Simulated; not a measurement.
# Bi2Ag2Ba2, PBE: a self-consistent calculation at fixed positions

Program: an electronic-structure code (development build), plane waves with its own PAW datasets. The cell is a known structure type with other elements put in, then strained and with its atoms displaced. It was generated, and needn't be a real material.

## Input

Lengths are in Å, energies in eV and positions fractional. Keys for the starting density, mixing and convergence are left out.

```yaml
crystal:
  lattice:
    - [2.467783, 4.384595, -0.095349]
    - [-2.492139, 4.398657, -0.07723]
    - [-0.034269, -0.188448, 9.452013]
  atoms:
    - { symbol: Bi, position: [0.354899, 0.265461, 0.7254] }
    - { symbol: Bi, position: [0.714552, 0.592437, 0.257104] }
    - { symbol: Ag, position: [0.947907, 0.982717, 0.986189] }
    - { symbol: Ag, position: [0.006006, 0.979267, 0.494998] }
    - { symbol: Ba, position: [0.361175, 0.319832, 0.257842] }
    - { symbol: Ba, position: [0.707558, 0.640402, 0.76467] }
kpoints:
  mp_grid: { grid: [4, 4, 2], shift: [0.0, 0.0, 0.0] }
magnetization:
  spin_polarized: false
scf:
  occupations: { method: fermi_dirac }
  lower_state_search: "off"
hamiltonian:
  pseudopotentials: { kind: paw }
  xc: pbe
basis:
  ecutwfc: 420
```

## Result

- Free energy: -51870.1206 eV per cell, -8645.0201 eV per atom (its zero depends on the PAW datasets)
- Energy extrapolated to zero smearing: -51870.0689 eV per cell
- Valence electrons: 88
- k-points at the start of the run: 20
- Spin: not polarised

Electrons near each atom are the smooth valence density's integral over a sphere (radii in Å: Bi 1.40, Ag 1.40, Ba 1.40). The spheres may overlap, only waves up to 11 Å⁻¹ are summed, and the values aren't ionic charges.

| Atom | Electrons |
|---|---|
| Bi 1 | 13.05 |
| Bi 2 | 13.06 |
| Ag 3 | 17.88 |
| Ag 4 | 17.85 |
| Ba 5 | 7.59 |
| Ba 6 | 7.59 |

Long-wave Fourier components of the smooth valence density, as the integral over the cell of the density times exp(-iG·r), in electrons:

| h k l | d, Å | Re | Im |
|---|---|---|---|
| 0 0 1 | 9.446 | -2.46 | 0.83 |
| 0 0 2 | 4.723 | -2.85 | 3.07 |
| 1 1 0 | 4.389 | 12.2 | 5.82 |
| 0 1 0 | 4.329 | 14.7 | -1.86 |
| 1 0 0 | 4.307 | 16.0 | 7.49 |
| 1 1 -1 | 4.042 | 7.90 | 7.56 |
| 1 0 -1 | 3.958 | -8.29 | 7.97 |
| 0 1 -1 | 3.955 | -6.57 | -5.69 |
| 1 1 1 | 3.921 | -8.30 | -0.20 |
| 0 1 1 | 3.916 | 7.22 | 8.76 |
| 1 0 1 | 3.881 | 8.78 | 5.49 |
| 1 1 -2 | 3.281 | 36.6 | 4.88 |
| 1 0 -2 | 3.224 | 39.8 | -2.84 |
| 0 1 -2 | 3.212 | 41.5 | 5.00 |

This state isn't known to be the ground state.
